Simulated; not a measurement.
# In3B4, r2SCAN: a self-consistent calculation at fixed positions

Program: an electronic-structure code (development build), plane waves with its own PAW datasets. The cell is a known structure type with other elements put in, at an estimated volume. It was generated, and needn't be a real material.

## Input

Lengths are in Å, energies in eV and positions fractional. Keys for the starting density, mixing and convergence are left out.

```yaml
crystal:
  lattice:
    - [0.0, 3.537498, 0.0]
    - [3.447329, 0.0, 0.0]
    - [1.723665, 1.768749, -7.644155]
  atoms:
    - { symbol: In, position: [0.0, 0.0, 0.0] }
    - { symbol: In, position: [0.31247, 0.81247, 0.37506] }
    - { symbol: In, position: [0.68753, 0.18753, 0.62494] }
    - { symbol: B, position: [0.4345, 0.4345, 0.131] }
    - { symbol: B, position: [0.5655, 0.5655, 0.869] }
    - { symbol: B, position: [0.13649, 0.63649, 0.72702] }
    - { symbol: B, position: [0.86351, 0.36351, 0.27298] }
kpoints:
  mp_grid: { grid: [5, 5, 3], shift: [0.5, 0.5, 0.0] }
magnetization:
  spin_polarized: false
scf:
  occupations: { method: fermi_dirac }
  lower_state_search: "off"
hamiltonian:
  pseudopotentials: { kind: paw }
  xc: r2scan
basis:
  ecutwfc: 500
```

## Result

- Free energy: -17454.8347 eV per cell, -2493.5478 eV per atom (its zero depends on the PAW datasets)
- Energy extrapolated to zero smearing: -17454.8043 eV per cell
- Valence electrons: 51
- k-points at the start of the run: 38
- Spin: not polarised

Electrons near each atom are the smooth valence density's integral over a sphere (radii in Å: In 1.40, B 1.15). The spheres may overlap, only waves up to 11 Å⁻¹ are summed, and the values aren't ionic charges.

| Atom | Electrons |
|---|---|
| In 1 | 11.51 |
| In 2 | 11.59 |
| In 3 | 11.59 |
| B 4 | 2.67 |
| B 5 | 2.67 |
| B 6 | 2.60 |
| B 7 | 2.60 |

Long-wave Fourier components of the smooth valence density, as its integral over the cell times exp(-iG·r), in electrons:

| h k l | d, Å | Re | Im |
|---|---|---|---|
| 0 0 1 | 7.644 | -2.04 | 0.00 |
| 0 0 2 | 3.822 | 5.23 | 0.00 |
| 1 0 0 | 3.446 | 1.12 | 0.00 |
| 1 0 1 | 3.446 | 1.12 | 0.00 |
| 0 1 0 | 3.363 | 9.63 | 0.00 |
| 0 1 1 | 3.363 | 9.63 | 0.00 |
| 1 0 2 | 2.906 | 17.8 | 0.00 |
| 1 0 -1 | 2.906 | 17.8 | 0.00 |
| 0 1 2 | 2.855 | -4.86 | 0.00 |
| 0 1 -1 | 2.855 | -4.86 | 0.00 |
| 0 0 3 | 2.548 | 14.9 | 0.00 |
| 1 1 1 | 2.469 | -6.26 | 0.00 |
| 1 -1 0 | 2.469 | -6.26 | 0.00 |
| 1 1 0 | 2.349 | 15.6 | 0.00 |

This state isn't known to be the ground state.
